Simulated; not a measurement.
# Dy4Cu4Mg2, PBEsol: a self-consistent calculation at fixed positions

Program: an electronic-structure code (development build), plane waves with its own PAW datasets. The cell is a known structure type with other elements put in, then strained and with its atoms displaced. It was generated, and needn't be a real material.

## Input

Lengths are in Å, energies in eV and positions fractional. Keys for the starting density, mixing and convergence are left out.

```yaml
crystal:
  lattice:
    - [7.410193, -0.055745, 0.08776]
    - [-0.055745, 7.330485, 0.012792]
    - [0.043048, 0.006274, 3.575435]
  atoms:
    - { symbol: Dy, position: [0.182322, 0.663351, 0.475269] }
    - { symbol: Dy, position: [0.3282, 0.185036, 0.529983] }
    - { symbol: Dy, position: [0.841176, 0.30132, 0.494941] }
    - { symbol: Dy, position: [0.653157, 0.847842, 0.506898] }
    - { symbol: Cu, position: [0.367382, 0.875627, 0.983377] }
    - { symbol: Cu, position: [0.110118, 0.367276, 0.97212] }
    - { symbol: Cu, position: [0.633576, 0.119457, 0.02734] }
    - { symbol: Cu, position: [0.874363, 0.635245, 0.983446] }
    - { symbol: Mg, position: [0.992717, 0.996615, 0.984603] }
    - { symbol: Mg, position: [0.493823, 0.49417, 0.011226] }
kpoints:
  mp_grid: { grid: [3, 3, 5], shift: [0.5, 0.5, 0.5] }
magnetization:
  spin_polarized: false
scf:
  occupations: { method: fermi_dirac, width: 0.0217 }
  lower_state_search: "off"
hamiltonian:
  pseudopotentials: { kind: paw }
  xc: pbesol
basis:
  ecutwfc: 420
```

## Result

- Free energy: -72150.5666 eV per cell, -7215.0567 eV per atom (its zero depends on the PAW datasets)
- Energy extrapolated to zero smearing: -72150.3734 eV per cell
- Valence electrons: 176
- k-points at the start of the run: 23
- Spin: not polarised

Electrons near each atom are the smooth valence density's integral over a sphere (radii in Å: Dy 1.40, Cu 1.40, Mg 1.40). The spheres may overlap, only waves up to 11 Å⁻¹ are summed, and the values aren't ionic charges.

| Atom | Electrons |
|---|---|
| Dy 1 | 17.98 |
| Dy 2 | 18.01 |
| Dy 3 | 18.08 |
| Dy 4 | 18.05 |
| Cu 5 | 18.70 |
| Cu 6 | 18.74 |
| Cu 7 | 18.77 |
| Cu 8 | 18.52 |
| Mg 9 | 9.05 |
| Mg 10 | 9.00 |

Long-wave Fourier components of the smooth valence density, as its integral over the cell times exp(-iG·r), in electrons:

| h k l | d, Å | Re | Im |
|---|---|---|---|
| 1 0 0 | 7.408 | 0.81 | -0.96 |
| 0 1 0 | 7.330 | 4.52 | -3.09 |
| 1 -1 0 | 5.250 | -33.5 | 9.73 |
| 1 1 0 | 5.171 | -29.4 | 2.09 |
| 2 0 0 | 3.704 | -13.5 | 2.41 |
| 0 2 0 | 3.665 | -19.7 | -0.04 |
| 0 0 1 | 3.575 | 21.0 | 4.15 |
| 2 -1 0 | 3.326 | -1.05 | -0.22 |
| 1 -2 0 | 3.305 | -10.8 | 3.86 |
| 2 1 0 | 3.286 | -5.75 | -3.19 |
| 1 2 0 | 3.265 | 1.31 | -1.08 |
| 1 0 1 | 3.250 | 6.96 | 5.04 |
| 0 1 1 | 3.218 | 0.84 | 3.28 |
| 0 1 -1 | 3.208 | -1.25 | 2.91 |

This state isn't known to be the ground state.
